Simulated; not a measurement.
# Cs2O4Cu6, r2SCAN +U: a self-consistent calculation at fixed positions

Program: an electronic-structure code (development build), plane waves with its own PAW datasets. The cell matches entry 1534985 of the Crystallography Open Database, at 0.965 times its volume per atom.

## Input

Lengths are in Å, energies in eV and positions fractional. Keys for the starting density, mixing and convergence are left out.

```yaml
crystal:
  lattice:
    - [2.59387175, 4.49271434, 0.0]
    - [7.78161526, -4.49271434, 0.0]
    - [0.0, 0.0, 5.3774667]
  atoms:
    - { symbol: Cs, position: [0.0, 0.0, 0.5] }
    - { symbol: Cs, position: [0.5, 0.5, 0.5] }
    - { symbol: O, position: [0.0, 0.3333, 0.19] }
    - { symbol: O, position: [0.5, 0.8333, 0.19] }
    - { symbol: O, position: [0.0, 0.6667, 0.81] }
    - { symbol: O, position: [0.5, 0.1667, 0.81] }
    - { symbol: Cu, position: [0.0, 0.5, 0.0] }
    - { symbol: Cu, position: [0.5, 0.0, 0.0] }
    - { symbol: Cu, position: [0.25, 0.25, 0.0] }
    - { symbol: Cu, position: [0.75, 0.75, 0.0] }
    - { symbol: Cu, position: [0.25, 0.75, 0.0] }
    - { symbol: Cu, position: [0.75, 0.25, 0.0] }
kpoints:
  mp_grid: { grid: [4, 2, 4], shift: [0.5, 0.0, 0.0] }
magnetization:
  spin_polarized: true
scf:
  occupations: { method: fermi_dirac }
hamiltonian:
  pseudopotentials: { kind: paw }
  xc: r2scan
  hubbard:
    projectors: all-electron-ortho-atomic
    sites: [{ species: Cu, l: d, u_eff: 4.01 }]
basis:
  ecutwfc: 500
```

## Result

- Free energy: -53429.5838 eV per cell, -4452.4653 eV per atom (its zero depends on the PAW datasets)
- Energy extrapolated to zero smearing: -53429.5838 eV per cell
- Valence electrons: 156
- k-points at the start of the run: 12
- Spin: collinear, with every site's spin moment under 0.01 μB

Electrons near each atom are the smooth valence density's integral over a sphere (radii in Å: Cs 1.40, O 0.95, Cu 1.40). The spheres may overlap, only waves up to 11 Å⁻¹ are summed, and the values aren't ionic charges.

| Atom | Electrons |
|---|---|
| Cs 1 | 6.72 |
| Cs 2 | 6.72 |
| O 3 | 5.75 |
| O 4 | 5.75 |
| O 5 | 5.75 |
| O 6 | 5.75 |
| Cu 7 | 19.31 |
| Cu 8 | 19.31 |
| Cu 9 | 19.31 |
| Cu 10 | 19.31 |
| Cu 11 | 19.31 |
| Cu 12 | 19.31 |

Long-wave Fourier components of the smooth valence density, as its integral over the cell times exp(-iG·r), in electrons:

| h k l | d, Å | Re | Im |
|---|---|---|---|
| 0 0 1 | 5.378 | 99.6 | 0.00 |
| 0 2 0 | 4.493 | -33.5 | 0.00 |
| 1 1 0 | 4.493 | -33.5 | 0.00 |
| 1 -1 0 | 4.493 | -33.5 | 0.00 |
| 0 2 1 | 3.448 | -26.3 | 0.00 |
| 0 2 -1 | 3.448 | -57.5 | 0.00 |
| 1 1 1 | 3.448 | -57.5 | 0.00 |
| 1 1 -1 | 3.448 | -26.3 | 0.00 |
| 1 -1 1 | 3.448 | -26.3 | 0.00 |
| 1 -1 -1 | 3.448 | -57.5 | 0.00 |
| 0 0 2 | 2.689 | 75.4 | 0.00 |
| 1 3 0 | 2.594 | -7.03 | 0.00 |
| 1 -3 0 | 2.594 | -7.03 | 0.00 |
| 2 0 0 | 2.594 | -7.03 | 0.00 |

This state isn't known to be the ground state.
